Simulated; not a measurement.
# Ni2LaAs2, r2SCAN: a self-consistent calculation at fixed positions

Program: an electronic-structure code (development build), plane waves with its own PAW datasets. The cell is a slab in vacuum. It was generated, and needn't be a real material.

## Input

Lengths are in Å, energies in eV and positions fractional. Keys for the starting density, mixing and convergence are left out.

```yaml
crystal:
  lattice:
    - [4.099334, 0.0, 0.0]
    - [-0.138098, -4.159214, 0.0]
    - [0.0, 0.0, 21.28021593]
  atoms:
    - { symbol: Ni, position: [0.482923, 0.935297, 0.47058533] }
    - { symbol: Ni, position: [0.966631, 0.460979, 0.46580171] }
    - { symbol: La, position: [0.414747, 0.512779, 0.60056796] }
    - { symbol: As, position: [0.48891, 0.498422, 0.39943204] }
    - { symbol: As, position: [0.862827, 0.990259, 0.54140744] }
kpoints:
  mp_grid: { grid: [5, 4, 1], shift: [0.5, 0.0, 0.0] }
magnetization:
  spin_polarized: false
scf:
  occupations: { method: fermi_dirac }
  lower_state_search: "off"
hamiltonian:
  pseudopotentials: { kind: paw }
  xc: r2scan
efield:
  axis: 3
  dipole_correction: true
  amplitude: 0.089
basis:
  ecutwfc: 500
```

## Result

- Free energy: -27684.6601 eV per cell, -5536.9320 eV per atom (its zero depends on the PAW datasets)
- Energy extrapolated to zero smearing: -27684.5637 eV per cell
- Valence electrons: 77
- k-points at the start of the run: 11
- Spin: not polarised

Electrons near each atom are the smooth valence density's integral over a sphere (radii in Å: Ni 1.38, La 1.40, As 1.40). The spheres may overlap, only waves up to 11 Å⁻¹ are summed, and the values aren't ionic charges.

| Atom | Electrons |
|---|---|
| Ni 1 | 17.61 |
| Ni 2 | 17.38 |
| La 3 | 8.15 |
| As 4 | 13.88 |
| As 5 | 14.27 |

Long-wave Fourier components of the smooth valence density, as its integral over the cell times exp(-iG·r), in electrons:

| h k l | d, Å | Re | Im |
|---|---|---|---|
| 0 0 1 | 21.280 | -70.1 | -5.79 |
| 0 0 2 | 10.640 | 52.3 | 10.8 |
| 0 0 3 | 7.093 | -30.8 | -14.1 |
| 0 0 4 | 5.320 | 12.5 | 15.0 |
| 0 0 5 | 4.256 | -1.45 | -14.0 |
| 0 1 0 | 4.159 | -6.68 | 3.48 |
| 1 0 0 | 4.097 | -9.33 | 6.84 |
| 0 1 1 | 4.082 | 3.29 | 3.85 |
| 0 1 -1 | 4.082 | 3.73 | -10.6 |
| 1 0 1 | 4.023 | 5.66 | -1.57 |
| 1 0 -1 | 4.023 | 7.11 | -12.7 |
| 0 1 2 | 3.874 | 4.66 | -9.57 |
| 0 1 -2 | 3.874 | 4.11 | 15.6 |
| 1 0 2 | 3.823 | 2.71 | -1.60 |

This state isn't known to be the ground state.
